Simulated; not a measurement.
# Ba2Ti2O6, r2SCAN: a self-consistent calculation at fixed positions

Program: an electronic-structure code (development build), plane waves with its own PAW datasets. The cell matches entry 1507757 of the Crystallography Open Database, at 0.974 times its volume per atom.

## Input

Lengths are in Å, energies in eV and positions fractional. Keys for the starting density, mixing and convergence are left out.

```yaml
crystal:
  lattice:
    - [3.97236854, 0.0, 3.97236854]
    - [0.0, 3.97236854, 0.0]
    - [3.97236854, 0.0, -3.97236854]
  atoms:
    - { symbol: Ba, position: [0.0, 0.5, 0.5] }
    - { symbol: Ba, position: [0.5, 0.5, 0.0] }
    - { symbol: Ti, position: [0.0, 0.0, 0.0] }
    - { symbol: Ti, position: [0.5, 0.0, 0.5] }
    - { symbol: O, position: [0.25, 0.0, 0.25] }
    - { symbol: O, position: [0.75, 0.0, 0.75] }
    - { symbol: O, position: [0.0, 0.5, 0.0] }
    - { symbol: O, position: [0.5, 0.5, 0.5] }
    - { symbol: O, position: [0.25, 0.0, 0.75] }
    - { symbol: O, position: [0.75, 0.0, 0.25] }
kpoints:
  mp_grid: { grid: [3, 5, 3], shift: [0.0, 0.5, 0.0] }
magnetization:
  spin_polarized: false
scf:
  occupations: { method: fermi_dirac }
hamiltonian:
  pseudopotentials: { kind: paw }
  xc: r2scan
basis:
  ecutwfc: 500
```

## Result

- Free energy: -20367.5634 eV per cell, -2036.7563 eV per atom (its zero depends on the PAW datasets)
- Energy extrapolated to zero smearing: -20367.5634 eV per cell
- Valence electrons: 80
- k-points at the start of the run: 9
- Spin: not polarised

Electrons near each atom are the smooth valence density's integral over a sphere (radii in Å: Ba 1.40, Ti 1.40, O 0.95). The spheres may overlap, only waves up to 11 Å⁻¹ are summed, and the values aren't ionic charges.

| Atom | Electrons |
|---|---|
| Ba 1 | 7.45 |
| Ba 2 | 7.45 |
| Ti 3 | 11.75 |
| Ti 4 | 11.75 |
| O 5 | 5.76 |
| O 6 | 5.76 |
| O 7 | 5.76 |
| O 8 | 5.76 |
| O 9 | 5.76 |
| O 10 | 5.76 |

Long-wave Fourier components of the smooth valence density, as its integral over the cell times exp(-iG·r), in electrons:

| h k l | d, Å | Re | Im |
|---|---|---|---|
| 0 1 0 | 3.972 | 17.0 | 0.00 |
| 1 0 1 | 3.972 | 17.0 | 0.00 |
| 1 0 -1 | 3.972 | 17.0 | 0.00 |
| 0 0 2 | 2.809 | 10.8 | 0.00 |
| 1 1 1 | 2.809 | 10.8 | 0.00 |
| 1 1 -1 | 2.809 | 10.8 | 0.00 |
| 1 -1 1 | 2.809 | 10.8 | 0.00 |
| 1 -1 -1 | 2.809 | 10.8 | 0.00 |
| 2 0 0 | 2.809 | 10.8 | 0.00 |
| 0 1 2 | 2.293 | -14.1 | 0.00 |
| 0 1 -2 | 2.293 | -14.1 | 0.00 |
| 2 1 0 | 2.293 | -14.1 | 0.00 |
| 2 -1 0 | 2.293 | -14.1 | 0.00 |
| 0 2 0 | 1.986 | 29.4 | 0.00 |

This state isn't known to be the ground state.
